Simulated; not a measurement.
# Si3SnB4, PBE: a self-consistent calculation at fixed positions

Program: an electronic-structure code (development build), plane waves with its own PAW datasets. The cell is a crystal's, with a point defect. It was generated, and needn't be a real material.

## Input

Lengths are in Å, energies in eV and positions fractional. Keys for the starting density, mixing and convergence are left out.

```yaml
crystal:
  lattice:
    - [5.858669, -0.018673, 0.103177]
    - [-0.009998, 3.153554, -0.028259]
    - [0.076919, -0.039346, 4.400555]
  atoms:
    - { symbol: Si, position: [0.021447, 0.245613, 0.621091] }
    - { symbol: Si, position: [0.461441, 0.754064, 0.112653] }
    - { symbol: Si, position: [0.534909, 0.264832, 0.893267] }
    - { symbol: Sn, position: [0.969434, 0.753139, 0.382971] }
    - { symbol: B, position: [0.187349, 0.264508, 0.121] }
    - { symbol: B, position: [0.328715, 0.745546, 0.625707] }
    - { symbol: B, position: [0.680462, 0.25229, 0.371448] }
    - { symbol: B, position: [0.822525, 0.749132, 0.879501] }
kpoints:
  mp_grid: { grid: [3, 6, 4], shift: [0.5, 0.0, 0.5] }
magnetization:
  spin_polarized: false
scf:
  occupations: { method: fermi_dirac }
  lower_state_search: "off"
hamiltonian:
  pseudopotentials: { kind: paw }
  xc: pbe
basis:
  ecutwfc: 420
```

## Result

- Free energy: -8531.3582 eV per cell, -1066.4198 eV per atom (its zero depends on the PAW datasets)
- Energy extrapolated to zero smearing: -8531.3015 eV per cell
- Valence electrons: 38
- k-points at the start of the run: 36
- Spin: not polarised

Electrons near each atom are the smooth valence density's integral over a sphere (radii in Å: Si 1.40, Sn 1.40, B 1.15). The spheres may overlap, only waves up to 11 Å⁻¹ are summed, and the values aren't ionic charges.

| Atom | Electrons |
|---|---|
| Si 1 | 5.48 |
| Si 2 | 4.74 |
| Si 3 | 4.70 |
| Sn 4 | 13.77 |
| B 5 | 2.84 |
| B 6 | 2.66 |
| B 7 | 2.77 |
| B 8 | 2.83 |

Long-wave Fourier components of the smooth valence density, as its integral over the cell times exp(-iG·r), in electrons:

| h k l | d, Å | Re | Im |
|---|---|---|---|
| 1 0 0 | 5.856 | 8.65 | 1.80 |
| 0 0 1 | 4.398 | -5.82 | -5.61 |
| 1 0 1 | 3.577 | -7.57 | -6.16 |
| 1 0 -1 | 3.459 | -9.01 | 3.66 |
| 0 1 0 | 3.153 | -0.10 | 7.17 |
| 2 0 0 | 2.928 | 7.11 | 2.97 |
| 1 -1 0 | 2.783 | 1.47 | -6.47 |
| 1 1 0 | 2.769 | -0.99 | 6.67 |
| 0 1 -1 | 2.584 | -3.26 | -4.66 |
| 0 1 1 | 2.541 | 2.72 | -4.75 |
| 2 0 1 | 2.478 | -4.32 | -5.46 |
| 2 0 -1 | 2.399 | -4.26 | 1.92 |
| 1 -1 1 | 2.387 | -3.08 | 3.54 |
| 1 1 1 | 2.345 | 3.00 | -3.51 |

This state isn't known to be the ground state.
